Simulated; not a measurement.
# HoCu5, a composed functional: a self-consistent calculation at fixed positions

Program: an electronic-structure code (development build), plane waves with its own PAW datasets. The cell is a known structure type with other elements put in, at an estimated volume. It was generated, and needn't be a real material.

## Input

Lengths are in Å, energies in eV and positions fractional. Keys for the starting density, mixing and convergence are left out.

```yaml
crystal:
  lattice:
    - [0.0, 3.492343, 3.492343]
    - [3.492343, 0.0, 3.492343]
    - [3.492343, 3.492343, 0.0]
  atoms:
    - { symbol: Ho, position: [0.0, 0.0, 0.0], spin: 4.0 }
    - { symbol: Cu, position: [0.25, 0.25, 0.25], spin: 1.0 }
    - { symbol: Cu, position: [0.625, 0.625, 0.625], spin: 1.0 }
    - { symbol: Cu, position: [0.125, 0.625, 0.625], spin: 1.0 }
    - { symbol: Cu, position: [0.625, 0.625, 0.125], spin: 1.0 }
    - { symbol: Cu, position: [0.625, 0.125, 0.625], spin: 1.0 }
kpoints:
  mp_grid: { grid: [5, 5, 5], shift: [0, 0, 0] }
magnetization:
  spin_polarized: true
scf:
  occupations: { method: fermi_dirac, width: 0.024 }
hamiltonian:
  pseudopotentials: { kind: paw }
  xc:
    exchange: pbe
    correlation: pbe
    exx: { coeff: 0.238, omega: 0.131 }
basis:
  ecutwfc: 420
```

## Result

- Free energy: -44441.7870 eV per cell, -7406.9645 eV per atom (its zero depends on the PAW datasets)
- Energy extrapolated to zero smearing: -44441.7850 eV per cell
- Valence electrons: 116
- k-points at the start of the run: 10
- Spin: collinear
- Total spin moment of the cell: about 5.1 μB

Electrons near each atom are the smooth valence density's integral over a sphere (radii in Å: Ho 1.40, Cu 1.40). The spheres may overlap, only waves up to 11 Å⁻¹ are summed, and the values aren't ionic charges. The spin moments are the program's own, from other spheres that don't overlap.

| Atom | Electrons | Spin moment, μB |
|---|---|---|
| Ho 1 | 18.63 | 4.16 |
| Cu 2 | 18.25 | 0.07 |
| Cu 3 | 18.85 | 0.09 |
| Cu 4 | 18.85 | 0.09 |
| Cu 5 | 18.85 | 0.09 |
| Cu 6 | 18.85 | 0.09 |

Long-wave Fourier components of the smooth valence density, as its integral over the cell times exp(-iG·r), in electrons:

| h k l | d, Å | Re | Im |
|---|---|---|---|
| 0 0 1 | 4.033 | -7.16 | 6.74 |
| 0 1 0 | 4.033 | -7.16 | 6.74 |
| 1 0 0 | 4.033 | -7.16 | 6.74 |
| 1 1 1 | 4.033 | -7.16 | -6.74 |
| 0 1 1 | 3.492 | -0.87 | 0.00 |
| 1 0 1 | 3.492 | -0.87 | 0.00 |
| 1 1 0 | 3.492 | -0.87 | 0.00 |
| 1 2 1 | 2.470 | 24.7 | 0.00 |
| 2 1 1 | 2.470 | 24.7 | 0.00 |
| 0 1 -1 | 2.470 | 24.7 | 0.00 |
| 1 0 -1 | 2.470 | 24.7 | 0.00 |
| 1 1 2 | 2.470 | 24.7 | 0.00 |
| 1 -1 0 | 2.470 | 24.7 | 0.00 |
| 0 1 2 | 2.106 | 26.6 | 28.6 |

This state isn't known to be the ground state. An open f shell has many self-consistent states, and a run often ends in a higher one.
